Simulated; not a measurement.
# HoS, r2SCAN with spin-orbit coupling: a self-consistent calculation at fixed positions

Program: an electronic-structure code (development build), plane waves with its own PAW datasets. The cell is a known structure type with other elements put in, then strained and with its atoms displaced. It was generated, and needn't be a real material.

## Input

Lengths are in Å, energies in eV and positions fractional. Keys for the starting density, mixing and convergence are left out.

```yaml
crystal:
  lattice:
    - [-0.055999, 2.749174, 2.536892]
    - [2.783389, -0.13733, 2.618223]
    - [2.782673, 2.829788, -0.136613]
  atoms:
    - { symbol: Ho, position: [0.995537, 0.970567, 0.011485], spin: 4, spin_axis: [-0.01497, 0.73483, 0.67809] }
    - { symbol: S, position: [0.508196, 0.479199, 0.524009] }
kpoints:
  mp_grid: { grid: [6, 6, 6], shift: [0.0, 0.5, 0.0] }
magnetization:
  noncollinear: true
  spin_orbit: true
scf:
  occupations: { method: fermi_dirac, width: 0.0548 }
hamiltonian:
  pseudopotentials: { kind: paw_fr }
  xc: r2scan
basis:
  ecutwfc: 500
```

## Result

- Free energy: -12220.9805 eV per cell, -6110.4903 eV per atom (its zero depends on the PAW datasets)
- Energy extrapolated to zero smearing: -12220.9654 eV per cell
- Valence electrons: 27
- k-points at the start of the run: 216
- Spin: spinor wavefunctions
- Total spin moment of the cell: about (-0.1, 2.5, 2.3) μB

Electrons near each atom are the smooth valence density's integral over a sphere (radii in Å: Ho 1.40, S 1.32). The spheres may overlap, only waves up to 11 Å⁻¹ are summed, and the values aren't ionic charges. The spin moments are the program's own, under a smooth weight round each atom that overlaps its neighbours', so an atom can show some of a neighbour's spin and they needn't add up to the total.

| Atom | Electrons | Spin moment (x, y, z), μB |
|---|---|---|
| Ho 1 | 18.98 | -0.05, 2.44, 2.25 |
| S 2 | 5.56 | 0.00, -0.01, -0.01 |

Long-wave Fourier components of the smooth valence density, as the integral over the cell of the density times exp(-iG·r), in electrons:

| h k l | d, Å | Re | Im |
|---|---|---|---|
| 0 0 1 | 3.281 | 11.2 | -0.56 |
| 0 1 0 | 3.277 | 11.0 | 2.24 |
| 1 0 0 | 3.149 | 11.1 | 0.55 |
| 1 1 1 | 3.066 | 10.9 | 2.15 |
| 1 0 1 | 2.851 | 15.5 | -1.07 |
| 0 1 1 | 2.810 | 15.3 | 1.41 |
| 1 1 0 | 2.639 | 14.1 | 2.76 |
| 1 -1 0 | 2.023 | 10.3 | -1.64 |
| 0 1 -1 | 2.018 | 9.97 | 2.64 |
| 1 1 2 | 1.980 | 10.0 | 0.46 |
| 1 0 -1 | 1.945 | 9.68 | 0.97 |
| 1 2 1 | 1.904 | 8.94 | 2.85 |
| 2 1 1 | 1.864 | 8.97 | 1.37 |
| 1 -1 1 | 1.751 | 7.39 | -1.70 |

This state isn't known to be the ground state. An open f shell has many self-consistent states, and a run often ends in a higher one.
